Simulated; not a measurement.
# LuSi2Cr2N, r2SCANh: a self-consistent calculation at fixed positions

Program: an electronic-structure code (development build), plane waves with its own PAW datasets. The cell is a known structure type with other elements put in, at an estimated volume. It was generated, and needn't be a real material.

## Input

Lengths are in Å, energies in eV and positions fractional. Keys for the starting density, mixing and convergence are left out.

```yaml
crystal:
  lattice:
    - [3.96068, 0.0, 0.0]
    - [0.0, 3.96068, 0.0]
    - [0.0, 0.0, 5.21677]
  atoms:
    - { symbol: Lu, position: [0.0, 0.0, 0.0] }
    - { symbol: Si, position: [0.5, 0.5, 0.224] }
    - { symbol: Si, position: [0.5, 0.5, 0.776] }
    - { symbol: Cr, position: [0.0, 0.5, 0.5], spin: 3.0 }
    - { symbol: Cr, position: [0.5, 0.0, 0.5], spin: 3.0 }
    - { symbol: "N", position: [0.0, 0.0, 0.5] }
kpoints:
  mp_grid: { grid: [5, 5, 4], shift: [0, 0, 0] }
magnetization:
  spin_polarized: true
scf:
  occupations: { method: fermi_dirac, width: 0.0159 }
hamiltonian:
  pseudopotentials: { kind: paw }
  xc: r2scanh
basis:
  ecutwfc: 500
```

## Result

- Free energy: -23171.6902 eV per cell, -3861.9484 eV per atom (its zero depends on the PAW datasets)
- Energy extrapolated to zero smearing: -23171.6902 eV per cell
- Valence electrons: 66
- k-points at the start of the run: 18
- Spin: collinear
- Total spin moment of the cell: about 0.1 μB

Electrons near each atom are the smooth valence density's integral over a sphere (radii in Å: Lu 1.40, Si 1.40, Cr 1.40, N 1.02). The spheres may overlap, only waves up to 11 Å⁻¹ are summed, and the values aren't ionic charges. The spin moments are the program's own, from other spheres that don't overlap.

| Atom | Electrons | Spin moment, μB |
|---|---|---|
| Lu 1 | 22.83 | 0.00 |
| Si 2 | 3.81 | 0.00 |
| Si 3 | 3.81 | 0.00 |
| Cr 4 | 14.05 | -2.03 |
| Cr 5 | 14.05 | 2.13 |
| N 6 | 5.07 | -0.01 |

Long-wave Fourier components of the smooth valence density, as its integral over the cell times exp(-iG·r), in electrons:

| h k l | d, Å | Re | Im |
|---|---|---|---|
| 0 0 1 | 5.217 | -6.16 | 0.00 |
| 0 1 0 | 3.961 | 19.7 | 0.00 |
| 1 0 0 | 3.961 | 19.8 | 0.00 |
| 0 1 1 | 3.155 | 13.7 | 0.00 |
| 0 1 -1 | 3.155 | 13.7 | 0.00 |
| 1 0 1 | 3.155 | 13.7 | 0.00 |
| 1 0 -1 | 3.155 | 13.7 | 0.00 |
| 1 1 0 | 2.801 | 3.52 | 0.00 |
| 1 -1 0 | 2.801 | 3.52 | 0.00 |
| 0 0 2 | 2.608 | 34.3 | 0.00 |
| 1 1 1 | 2.467 | 28.6 | 0.00 |
| 1 1 -1 | 2.467 | 28.6 | 0.00 |
| 1 -1 1 | 2.467 | 28.6 | 0.00 |
| 1 -1 -1 | 2.467 | 28.6 | 0.00 |

This state isn't known to be the ground state. A hybrid can settle in a wrong state on a partly filled d or f shell, so these values are doubtful.
